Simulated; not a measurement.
# Co2Sc2O4, PBE +U with spin-orbit coupling: a self-consistent calculation at fixed positions

Program: an electronic-structure code (development build), plane waves with its own PAW datasets. The cell is a known structure type with other elements put in, at an estimated volume. It was generated, and needn't be a real material.

## Input

Lengths are in Å, energies in eV and positions fractional. Keys for the starting density, mixing and convergence are left out.

```yaml
crystal:
  lattice:
    - [3.21872518, 0.0, 0.0]
    - [-1.60936259, 2.78750199, 0.0]
    - [0.0, 0.0, 11.40031029]
  atoms:
    - { symbol: Co, position: [0.3333, 0.6667, 0.25], spin: 3, spin_axis: [1.0, 0.0, 0.0] }
    - { symbol: Co, position: [0.6666, 0.3333, 0.75], spin: 3, spin_axis: [1.0, 0.0, 0.0] }
    - { symbol: Sc, position: [0.0, 0.0, 0.5] }
    - { symbol: Sc, position: [0.0, 0.0, 0.0] }
    - { symbol: O, position: [0.3333, 0.6667, 0.08928] }
    - { symbol: O, position: [0.6666, 0.3333, 0.58928] }
    - { symbol: O, position: [0.3333, 0.6667, 0.41072] }
    - { symbol: O, position: [0.6667, 0.3334, 0.91072] }
kpoints:
  mp_grid: { grid: [6, 6, 2], shift: [0.0, 0.0, 0.0] }
magnetization:
  noncollinear: true
  spin_orbit: true
scf:
  occupations: { method: fermi_dirac }
hamiltonian:
  pseudopotentials: { kind: paw_fr }
  xc: pbe
  hubbard:
    projectors: all-electron-ortho-atomic
    sites: [{ species: Co, l: d, u_eff: 1.61 }]
basis:
  ecutwfc: 420
```

## Result

- Free energy: -16800.5756 eV per cell, -2100.0720 eV per atom (its zero depends on the PAW datasets)
- Energy extrapolated to zero smearing: -16800.5702 eV per cell
- Valence electrons: 80
- k-points at the start of the run: 72
- Spin: spinor wavefunctions
- Total spin moment of the cell: about (4.0, 0.0, 0.0) μB

Electrons near each atom are the smooth valence density's integral over a sphere (radii in Å: Co 1.39, Sc 1.40, O 0.95). The spheres may overlap, only waves up to 11 Å⁻¹ are summed, and the values aren't ionic charges. The spin moments are the program's own, under a smooth weight round each atom that overlaps its neighbours', so an atom can show some of a neighbour's spin and they needn't add up to the total.

| Atom | Electrons | Spin moment (x, y, z), μB |
|---|---|---|
| Co 1 | 16.83 | 1.87, 0.09, -0.02 |
| Co 2 | 16.83 | 1.87, -0.09, 0.02 |
| Sc 3 | 9.98 | 0.01, 0.00, 0.00 |
| Sc 4 | 9.98 | 0.01, 0.00, 0.00 |
| O 5 | 5.79 | 0.16, 0.01, 0.00 |
| O 6 | 5.79 | 0.16, -0.01, 0.00 |
| O 7 | 5.79 | 0.16, 0.01, 0.00 |
| O 8 | 5.79 | 0.16, -0.01, 0.00 |

Eigenvalues of the Hubbard occupation matrices (spin and orbital together):

- Co 1 3d: 0.07 0.07 0.69 0.82 0.97 0.97 0.99 0.99 0.99 0.99
- Co 2 3d: 0.07 0.07 0.69 0.82 0.97 0.97 0.99 0.99 0.99 0.99

Long-wave Fourier components of the smooth valence density, as its integral over the cell times exp(-iG·r), in electrons:

| h k l | d, Å | Re | Im |
|---|---|---|---|
| 0 0 2 | 5.700 | -3.05 | 0.00 |
| 0 0 4 | 2.850 | 26.0 | 0.00 |
| 0 1 0 | 2.788 | -8.78 | 0.00 |
| 1 0 0 | 2.788 | -8.78 | -0.01 |
| 1 -1 0 | 2.788 | -8.79 | -0.01 |
| 0 1 1 | 2.708 | 28.2 | 0.00 |
| 0 1 -1 | 2.708 | -28.2 | 0.00 |
| 1 0 1 | 2.708 | -28.1 | -0.01 |
| 1 0 -1 | 2.708 | 28.2 | 0.01 |
| 1 -1 1 | 2.708 | 28.2 | 0.01 |
| 1 -1 -1 | 2.708 | -28.2 | -0.01 |
| 0 1 2 | 2.504 | 18.5 | 0.00 |
| 0 1 -2 | 2.504 | 18.5 | 0.00 |
| 1 0 2 | 2.504 | 18.5 | 0.01 |

This state isn't known to be the ground state.
